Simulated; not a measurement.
# LaO3, r2SCAN: a self-consistent calculation at fixed positions

Program: an electronic-structure code (development build), plane waves with its own PAW datasets. The system is an isolated atom, molecule or cluster in a periodic box.

## Input

Lengths are in Å, energies in eV and positions fractional. Keys for the starting density, mixing and convergence are left out.

```yaml
crystal:
  lattice:
    - [13.165178, 0.0, 0.0]
    - [0.0, 13.165178, 0.0]
    - [0.0, 0.0, 13.165178]
  atoms:
    - { symbol: La, position: [0.5, 0.5, 0.5], spin: 0.25 }
    - { symbol: O, position: [0.672425248, 0.5, 0.5], spin: 0.25 }
    - { symbol: O, position: [0.413787376, 0.649324645, 0.5], spin: 0.25 }
    - { symbol: O, position: [0.413787376, 0.350675355, 0.5], spin: 0.25 }
kpoints:
  mp_grid: { grid: [1, 1, 1], shift: [0.0, 0.0, 0.0] }
magnetization:
  spin_polarized: true
scf:
  occupations: { method: fermi_dirac }
hamiltonian:
  pseudopotentials: { kind: paw }
  xc: r2scan
basis:
  ecutwfc: 500
```

## Result

- Free energy: -7964.4009 eV per cell, -1991.1002 eV per atom (its zero depends on the PAW datasets)
- Energy extrapolated to zero smearing: -7964.4007 eV per cell
- Valence electrons: 29
- k-points at the start of the run: 1
- Spin: collinear
- Total spin moment of the cell: about 3.0 μB

Electrons near each atom are the smooth valence density's integral over a sphere (radii in Å: La 1.40, O 0.95). The spheres may overlap, only waves up to 11 Å⁻¹ are summed, and the values aren't ionic charges. The spin moments are the program's own, from other spheres that don't overlap.

| Atom | Electrons | Spin moment, μB |
|---|---|---|
| La 1 | 8.32 | 0.00 |
| O 2 | 5.36 | 0.92 |
| O 3 | 5.36 | 0.92 |
| O 4 | 5.36 | 0.92 |

Long-wave Fourier components of the smooth valence density, as its integral over the cell times exp(-iG·r), in electrons:

| h k l | d, Å | Re | Im |
|---|---|---|---|
| 0 0 1 | 13.165 | -28.2 | 0.00 |
| 0 1 0 | 13.165 | -23.0 | 0.00 |
| 1 0 0 | 13.165 | -23.0 | -0.95 |
| 0 1 1 | 9.309 | 22.3 | 0.00 |
| 0 1 -1 | 9.309 | 22.3 | 0.00 |
| 1 0 1 | 9.309 | 22.3 | 0.93 |
| 1 0 -1 | 9.309 | 22.3 | 0.93 |
| 1 1 0 | 9.309 | 17.9 | -1.73 |
| 1 -1 0 | 9.309 | 17.9 | -1.73 |
| 1 1 1 | 7.601 | -17.4 | 1.69 |
| 1 1 -1 | 7.601 | -17.4 | 1.69 |
| 1 -1 1 | 7.601 | -17.4 | 1.69 |
| 1 -1 -1 | 7.601 | -17.4 | 1.69 |
| 0 0 2 | 6.583 | 25.8 | 0.00 |

This state isn't known to be the ground state.
